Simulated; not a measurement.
# CaPb3, r2SCAN: a self-consistent calculation at fixed positions

Program: an electronic-structure code (development build), plane waves with its own PAW datasets. The cell matches entry 5910096 of the Crystallography Open Database, at 1.042 times its volume per atom.

## Input

Lengths are in Å, energies in eV and positions fractional. Keys for the starting density, mixing and convergence are left out.

```yaml
crystal:
  lattice:
    - [4.958995, 0.0, 0.0]
    - [0.0, 4.958995, 0.0]
    - [0.0, 0.0, 4.958995]
  atoms:
    - { symbol: Ca, position: [0.0, 0.0, 0.0] }
    - { symbol: Pb, position: [0.0, 0.5, 0.5] }
    - { symbol: Pb, position: [0.5, 0.0, 0.5] }
    - { symbol: Pb, position: [0.5, 0.5, 0.0] }
kpoints:
  mp_grid: { grid: [4, 4, 4], shift: [0.5, 0.5, 0.5] }
magnetization:
  spin_polarized: false
scf:
  occupations: { method: gaussian, width: 0.0257 }
  lower_state_search: "off"
hamiltonian:
  pseudopotentials: { kind: paw }
  xc: r2scan
basis:
  ecutwfc: 500
```

## Result

- Free energy: -37585.8836 eV per cell, -9396.4709 eV per atom (its zero depends on the PAW datasets)
- Energy extrapolated to zero smearing: -37585.8807 eV per cell
- Valence electrons: 52
- k-points at the start of the run: 4
- Spin: not polarised

Electrons near each atom are the smooth valence density's integral over a sphere (radii in Å: Ca 1.40, Pb 1.40). The spheres may overlap, only waves up to 11 Å⁻¹ are summed, and the values aren't ionic charges.

| Atom | Electrons |
|---|---|
| Ca 1 | 8.36 |
| Pb 2 | 12.01 |
| Pb 3 | 12.01 |
| Pb 4 | 12.01 |

Long-wave Fourier components of the smooth valence density, as its integral over the cell times exp(-iG·r), in electrons:

| h k l | d, Å | Re | Im |
|---|---|---|---|
| 0 0 1 | 4.959 | -3.21 | 0.00 |
| 0 1 0 | 4.959 | -3.21 | 0.00 |
| 1 0 0 | 4.959 | -3.21 | 0.00 |
| 0 1 1 | 3.506 | -2.49 | 0.00 |
| 0 1 -1 | 3.506 | -2.49 | 0.00 |
| 1 0 1 | 3.506 | -2.49 | 0.00 |
| 1 0 -1 | 3.506 | -2.49 | 0.00 |
| 1 1 0 | 3.506 | -2.49 | 0.00 |
| 1 -1 0 | 3.506 | -2.49 | 0.00 |
| 1 1 1 | 2.863 | 26.6 | 0.00 |
| 1 1 -1 | 2.863 | 26.6 | 0.00 |
| 1 -1 1 | 2.863 | 26.6 | 0.00 |
| 1 -1 -1 | 2.863 | 26.6 | 0.00 |
| 0 0 2 | 2.479 | 22.5 | 0.00 |

This state isn't known to be the ground state.
